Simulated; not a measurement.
# Tm2O2Br2, a composed functional: a self-consistent calculation at fixed positions

Program: an electronic-structure code (development build), plane waves with its own PAW datasets. The cell is a known structure type with other elements put in, at an estimated volume. It was generated, and needn't be a real material.

## Input

Lengths are in Å, energies in eV and positions fractional. Keys for the starting density, mixing and convergence are left out.

```yaml
crystal:
  lattice:
    - [3.752733, 0.0, 0.0]
    - [0.0, 3.752733, 0.0]
    - [0.0, 0.0, 7.665178]
  atoms:
    - { symbol: Tm, position: [0.0, 0.5, 0.145], spin: 2.0 }
    - { symbol: Tm, position: [0.5, 0.0, 0.855], spin: -2.0 }
    - { symbol: O, position: [0.0, 0.0, 0.0] }
    - { symbol: O, position: [0.5, 0.5, 0.0] }
    - { symbol: Br, position: [0.0, 0.5, 0.66] }
    - { symbol: Br, position: [0.5, 0.0, 0.34] }
kpoints:
  mp_grid: { grid: [5, 5, 3], shift: [0, 0, 0] }
magnetization:
  spin_polarized: true
scf:
  occupations: { method: fermi_dirac, width: 0.1042 }
hamiltonian:
  pseudopotentials: { kind: paw }
  xc: { preset: r2scan0, exx: 0.214 }
basis:
  ecutwfc: 500
```

## Result

- Free energy: -32572.6962 eV per cell, -5428.7827 eV per atom (its zero depends on the PAW datasets)
- Energy extrapolated to zero smearing: -32572.6962 eV per cell
- Valence electrons: 72
- k-points at the start of the run: 12
- Spin: collinear
- Total spin moment of the cell: about 0.0 μB

Electrons near each atom are the smooth valence density's integral over a sphere (radii in Å: Tm 1.40, O 0.95, Br 1.40). The spheres may overlap, only waves up to 11 Å⁻¹ are summed, and the values aren't ionic charges. The spin moments are the program's own, from other spheres that don't overlap.

| Atom | Electrons | Spin moment, μB |
|---|---|---|
| Tm 1 | 20.88 | 1.98 |
| Tm 2 | 20.88 | -1.98 |
| O 3 | 5.89 | 0.00 |
| O 4 | 5.89 | 0.00 |
| Br 5 | 6.19 | 0.00 |
| Br 6 | 6.19 | 0.00 |

Long-wave Fourier components of the smooth valence density, as its integral over the cell times exp(-iG·r), in electrons:

| h k l | d, Å | Re | Im |
|---|---|---|---|
| 0 0 1 | 7.665 | 31.1 | 0.00 |
| 0 0 2 | 3.833 | -1.76 | 0.00 |
| 0 1 1 | 3.370 | 0.01 | 20.2 |
| 0 1 -1 | 3.370 | -0.01 | -20.2 |
| 1 0 1 | 3.370 | 0.00 | -20.2 |
| 1 0 -1 | 3.370 | 0.00 | 20.2 |
| 0 1 2 | 2.681 | -0.01 | 32.4 |
| 0 1 -2 | 2.681 | 0.01 | -32.4 |
| 1 0 2 | 2.681 | 0.00 | -32.4 |
| 1 0 -2 | 2.681 | 0.00 | 32.4 |
| 1 1 0 | 2.654 | -24.8 | 0.00 |
| 1 -1 0 | 2.654 | -24.8 | 0.00 |
| 0 0 3 | 2.555 | -13.9 | 0.00 |
| 1 1 1 | 2.508 | -6.95 | -0.01 |

This state isn't known to be the ground state. A hybrid can settle in a wrong state on a partly filled d or f shell, so these values are doubtful.
